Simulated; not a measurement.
# CuAs, a composed functional: a self-consistent calculation at fixed positions

Program: an electronic-structure code (development build), plane waves with its own PAW datasets. The cell is a known structure type with other elements put in, at an estimated volume. It was generated, and needn't be a real material.

## Input

Lengths are in Å, energies in eV and positions fractional. Keys for the starting density, mixing and convergence are left out.

```yaml
crystal:
  lattice:
    - [3.343358, 0.0, 0.0]
    - [0.0, 3.343358, 0.0]
    - [0.0, 0.0, 3.343358]
  atoms:
    - { symbol: Cu, position: [0.0, 0.0, 0.0] }
    - { symbol: As, position: [0.5, 0.5, 0.5] }
kpoints:
  mp_grid: { grid: [5, 5, 5], shift: [0.0, 0.0, 0.0] }
magnetization:
  spin_polarized: false
scf:
  occupations: { method: fermi_dirac }
  lower_state_search: "off"
hamiltonian:
  pseudopotentials: { kind: paw }
  xc: { exchange: r2scan, correlation: pbe }
basis:
  ecutwfc: 500
```

## Result

- Free energy: -11493.4964 eV per cell, -5746.7482 eV per atom (its zero depends on the PAW datasets)
- Energy extrapolated to zero smearing: -11493.4893 eV per cell
- Valence electrons: 34
- k-points at the start of the run: 10
- Spin: not polarised

Electrons near each atom are the smooth valence density's integral over a sphere (radii in Å: Cu 1.40, As 1.40). The spheres may overlap, only waves up to 11 Å⁻¹ are summed, and the values aren't ionic charges.

| Atom | Electrons |
|---|---|
| Cu 1 | 18.13 |
| As 2 | 13.77 |

Long-wave Fourier components of the smooth valence density, as its integral over the cell times exp(-iG·r), in electrons:

| h k l | d, Å | Re | Im |
|---|---|---|---|
| 0 0 1 | 3.343 | 4.52 | 0.00 |
| 0 1 0 | 3.343 | 4.52 | 0.00 |
| 1 0 0 | 3.343 | 4.52 | 0.00 |
| 0 1 1 | 2.364 | 21.2 | 0.00 |
| 0 1 -1 | 2.364 | 21.2 | 0.00 |
| 1 0 1 | 2.364 | 21.2 | 0.00 |
| 1 0 -1 | 2.364 | 21.2 | 0.00 |
| 1 1 0 | 2.364 | 21.2 | 0.00 |
| 1 -1 0 | 2.364 | 21.2 | 0.00 |
| 1 1 1 | 1.930 | 4.28 | 0.00 |
| 1 1 -1 | 1.930 | 4.28 | 0.00 |
| 1 -1 1 | 1.930 | 4.28 | 0.00 |
| 1 -1 -1 | 1.930 | 4.28 | 0.00 |
| 0 0 2 | 1.672 | 15.6 | 0.00 |

This state isn't known to be the ground state.
